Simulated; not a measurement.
# Eu3BiO4F, PBEsol +U: a self-consistent calculation at fixed positions

Program: an electronic-structure code (development build), plane waves with its own PAW datasets. The cell is a known structure type with other elements put in, at an estimated volume. It was generated, and needn't be a real material.

## Input

Lengths are in Å, energies in eV and positions fractional. Keys for the starting density, mixing and convergence are left out.

```yaml
crystal:
  lattice:
    - [5.328282, 0.0, 0.0]
    - [-0.167369, 5.325654, 0.0]
    - [-0.167369, -0.172713, 5.322851]
  atoms:
    - { symbol: Eu, position: [0.5, 0.5, 0.0] }
    - { symbol: Eu, position: [0.0, 0.5, 0.5] }
    - { symbol: Eu, position: [0.5, 0.0, 0.5] }
    - { symbol: Bi, position: [0.496, 0.496, 0.496] }
    - { symbol: O, position: [0.315, 0.315, 0.315] }
    - { symbol: O, position: [0.671, 0.671, 0.325] }
    - { symbol: O, position: [0.325, 0.671, 0.671] }
    - { symbol: O, position: [0.671, 0.325, 0.671] }
    - { symbol: F, position: [0.0, 0.0, 0.0] }
kpoints:
  mp_grid: { grid: [4, 4, 4], shift: [0.0, 0.0, 0.0] }
magnetization:
  spin_polarized: false
scf:
  occupations: { method: fermi_dirac }
hamiltonian:
  pseudopotentials: { kind: paw }
  xc: pbesol
  hubbard:
    projectors: all-electron-ortho-atomic
    sites: [{ species: Eu, l: f, u_eff: 5.2 }]
basis:
  ecutwfc: 420
```

## Result

- Free energy: -41228.9211 eV per cell, -4580.9912 eV per atom (its zero depends on the PAW datasets)
- Energy extrapolated to zero smearing: -41228.8009 eV per cell
- Valence electrons: 97
- k-points at the start of the run: 36 (the crystal's symmetry wasn't imposed)
- Spin: not polarised

Electrons near each atom are the smooth valence density's integral over a sphere (radii in Å: Eu 1.40, Bi 1.40, O 0.95, F 0.96). The spheres may overlap, only waves up to 11 Å⁻¹ are summed, and the values aren't ionic charges.

| Atom | Electrons |
|---|---|
| Eu 1 | 15.35 |
| Eu 2 | 15.35 |
| Eu 3 | 15.35 |
| Bi 4 | 17.93 |
| O 5 | 6.24 |
| O 6 | 6.28 |
| O 7 | 6.28 |
| O 8 | 6.28 |
| F 9 | 6.56 |

Eigenvalues of the Hubbard occupation matrices (for one spin):

- Eu 1 4f: 0.00 0.01 0.01 0.32 0.99 0.99 1.00
- Eu 2 4f: 0.00 0.01 0.01 0.32 0.99 0.99 1.00
- Eu 3 4f: 0.00 0.01 0.01 0.32 0.99 0.99 1.00

Long-wave Fourier components of the smooth valence density, as its integral over the cell times exp(-iG·r), in electrons:

| h k l | d, Å | Re | Im |
|---|---|---|---|
| 0 1 0 | 5.323 | -28.6 | -0.60 |
| 1 0 0 | 5.323 | -28.6 | -0.60 |
| 0 0 1 | 5.323 | -28.6 | -0.60 |
| 0 1 -1 | 3.826 | 8.70 | 0.00 |
| 1 -1 0 | 3.826 | 8.70 | 0.00 |
| 1 0 -1 | 3.826 | 8.70 | 0.00 |
| 1 1 0 | 3.704 | 8.14 | 0.22 |
| 1 0 1 | 3.704 | 8.14 | 0.22 |
| 0 1 1 | 3.704 | 8.14 | 0.22 |
| 1 1 -1 | 3.107 | 26.2 | -13.0 |
| 1 -1 1 | 3.107 | 26.2 | -13.0 |
| 1 -1 -1 | 3.107 | 26.2 | 13.0 |
| 1 1 1 | 2.978 | 24.3 | 12.5 |
| 0 2 0 | 2.661 | 27.9 | -0.23 |

This state isn't known to be the ground state.
